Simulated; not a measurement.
# As2SrCo2, PBEsol: a self-consistent calculation at fixed positions

Program: an electronic-structure code (development build), plane waves with its own PAW datasets. The cell is a known structure type with other elements put in, at an estimated volume. It was generated, and needn't be a real material.

## Input

Lengths are in Å, energies in eV and positions fractional. Keys for the starting density, mixing and convergence are left out.

```yaml
crystal:
  lattice:
    - [0.0, 3.853232, 0.0]
    - [3.853232, 0.0, 0.0]
    - [1.926616, 1.926616, -5.895628]
  atoms:
    - { symbol: As, position: [0.3525, 0.3525, 0.295] }
    - { symbol: As, position: [0.6475, 0.6475, 0.705] }
    - { symbol: Sr, position: [0.0, 0.0, 0.0] }
    - { symbol: Co, position: [0.75, 0.25, 0.5] }
    - { symbol: Co, position: [0.25, 0.75, 0.5] }
kpoints:
  mp_grid: { grid: [5, 5, 3], shift: [0.0, 0.0, 0.0] }
magnetization:
  spin_polarized: false
scf:
  occupations: { method: fermi_dirac }
  lower_state_search: "off"
hamiltonian:
  pseudopotentials: { kind: paw }
  xc: pbesol
basis:
  ecutwfc: 420
```

## Result

- Free energy: -23307.4900 eV per cell, -4661.4980 eV per atom (its zero depends on the PAW datasets)
- Energy extrapolated to zero smearing: -23307.4122 eV per cell
- Valence electrons: 74
- k-points at the start of the run: 24
- Spin: not polarised

Electrons near each atom are the smooth valence density's integral over a sphere (radii in Å: As 1.40, Sr 1.40, Co 1.39). The spheres may overlap, only waves up to 11 Å⁻¹ are summed, and the values aren't ionic charges.

| Atom | Electrons |
|---|---|
| As 1 | 14.51 |
| As 2 | 14.51 |
| Sr 3 | 8.05 |
| Co 4 | 17.21 |
| Co 5 | 17.21 |

Long-wave Fourier components of the smooth valence density, as its integral over the cell times exp(-iG·r), in electrons:

| h k l | d, Å | Re | Im |
|---|---|---|---|
| 0 0 1 | 5.896 | -30.9 | 0.00 |
| 0 1 0 | 3.663 | -7.88 | 0.00 |
| 0 1 1 | 3.663 | -7.88 | 0.00 |
| 1 0 0 | 3.663 | -7.88 | 0.00 |
| 1 0 1 | 3.663 | -7.88 | 0.00 |
| 0 0 2 | 2.948 | 12.6 | 0.00 |
| 0 1 2 | 2.752 | 21.8 | 0.00 |
| 0 1 -1 | 2.752 | 21.8 | 0.00 |
| 1 0 2 | 2.752 | 21.8 | 0.00 |
| 1 0 -1 | 2.752 | 21.8 | 0.00 |
| 1 1 1 | 2.725 | -1.04 | 0.00 |
| 1 -1 0 | 2.725 | -1.03 | 0.00 |
| 1 1 0 | 2.473 | 21.2 | 0.00 |
| 1 1 2 | 2.473 | 21.2 | 0.00 |

This state isn't known to be the ground state.
